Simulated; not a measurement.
# Pb4Fe3O8Cl, LDA +U: a self-consistent calculation at fixed positions

Program: an electronic-structure code (development build), plane waves with its own PAW datasets. The cell matches entry 9009448 of the Crystallography Open Database, at 1.039 times its volume per atom.

## Input

Lengths are in Å, energies in eV and positions fractional. Keys for the starting density, mixing and convergence are left out.

```yaml
crystal:
  lattice:
    - [3.97067651, 0.0, 0.0]
    - [0.0, 3.97067651, 0.0]
    - [0.0, 0.0, 15.50792281]
  atoms:
    - { symbol: Pb, position: [0.0, 0.0, 0.0] }
    - { symbol: Pb, position: [0.0, 0.0, 0.237] }
    - { symbol: Pb, position: [0.0, 0.0, 0.501] }
    - { symbol: Pb, position: [0.0, 0.0, 0.745] }
    - { symbol: Fe, position: [0.5, 0.5, 0.363], spin: 4.0 }
    - { symbol: Fe, position: [0.5, 0.5, 0.619], spin: 4.0 }
    - { symbol: Fe, position: [0.5, 0.5, 0.87], spin: 4.0 }
    - { symbol: O, position: [0.5, 0.0, 0.339] }
    - { symbol: O, position: [0.0, 0.5, 0.339] }
    - { symbol: O, position: [0.5, 0.5, 0.478] }
    - { symbol: O, position: [0.5, 0.0, 0.607] }
    - { symbol: O, position: [0.0, 0.5, 0.607] }
    - { symbol: O, position: [0.5, 0.5, 0.747] }
    - { symbol: O, position: [0.5, 0.0, 0.915] }
    - { symbol: O, position: [0.0, 0.5, 0.915] }
    - { symbol: Cl, position: [0.5, 0.5, 0.121] }
kpoints:
  mp_grid: { grid: [5, 5, 2], shift: [0.5, 0.5, 0.0] }
magnetization:
  spin_polarized: true
scf:
  occupations: { method: fermi_dirac, width: 0.0337 }
hamiltonian:
  pseudopotentials: { kind: paw }
  xc: lda
  hubbard:
    projectors: all-electron-ortho-atomic
    sites: [{ species: Fe, l: d, u_eff: 3.22 }]
basis:
  ecutwfc: 420
```

## Result

- Free energy: -65147.3725 eV per cell, -4071.7108 eV per atom (its zero depends on the PAW datasets)
- Energy extrapolated to zero smearing: -65147.3663 eV per cell
- Valence electrons: 159
- k-points at the start of the run: 12
- Spin: collinear
- Total spin moment of the cell: about 4.7 μB

Electrons near each atom are the smooth valence density's integral over a sphere (radii in Å: Pb 1.40, Fe 1.40, O 0.95, Cl 1.28). The spheres may overlap, only waves up to 11 Å⁻¹ are summed, and the values aren't ionic charges. The spin moments are the program's own, from other spheres that don't overlap.

| Atom | Electrons | Spin moment, μB |
|---|---|---|
| Pb 1 | 11.92 | 0.01 |
| Pb 2 | 11.82 | 0.01 |
| Pb 3 | 11.79 | 0.00 |
| Pb 4 | 11.72 | -0.01 |
| Fe 5 | 16.04 | 3.46 |
| Fe 6 | 15.87 | -3.76 |
| Fe 7 | 15.53 | 3.57 |
| O 8 | 5.59 | 0.15 |
| O 9 | 5.59 | 0.15 |
| O 10 | 5.62 | 0.19 |
| O 11 | 5.61 | -0.19 |
| O 12 | 5.61 | -0.19 |
| O 13 | 5.61 | 0.07 |
| O 14 | 5.59 | 0.20 |
| O 15 | 5.59 | 0.20 |
| Cl 16 | 6.13 | 0.02 |

Long-wave Fourier components of the smooth valence density, as the integral over the cell of the density times exp(-iG·r), in electrons:

| h k l | d, Å | Re | Im |
|---|---|---|---|
| 0 0 1 | 15.508 | -16.8 | 14.1 |
| 0 0 2 | 7.754 | 1.49 | 16.1 |
| 0 0 3 | 5.169 | 15.0 | 20.0 |
| 0 1 0 | 3.971 | -15.6 | 0.00 |
| 1 0 0 | 3.971 | -15.6 | 0.00 |
| 0 0 4 | 3.877 | -16.9 | -4.58 |
| 0 1 1 | 3.847 | 11.1 | -9.36 |
| 0 1 -1 | 3.847 | 11.1 | 9.36 |
| 1 0 1 | 3.847 | 11.1 | -9.36 |
| 1 0 -1 | 3.847 | 11.1 | 9.36 |
| 0 1 2 | 3.534 | 1.82 | -11.0 |
| 0 1 -2 | 3.534 | 1.82 | 11.0 |
| 1 0 2 | 3.534 | 1.82 | -11.0 |
| 1 0 -2 | 3.534 | 1.82 | 11.0 |

This state isn't known to be the ground state.
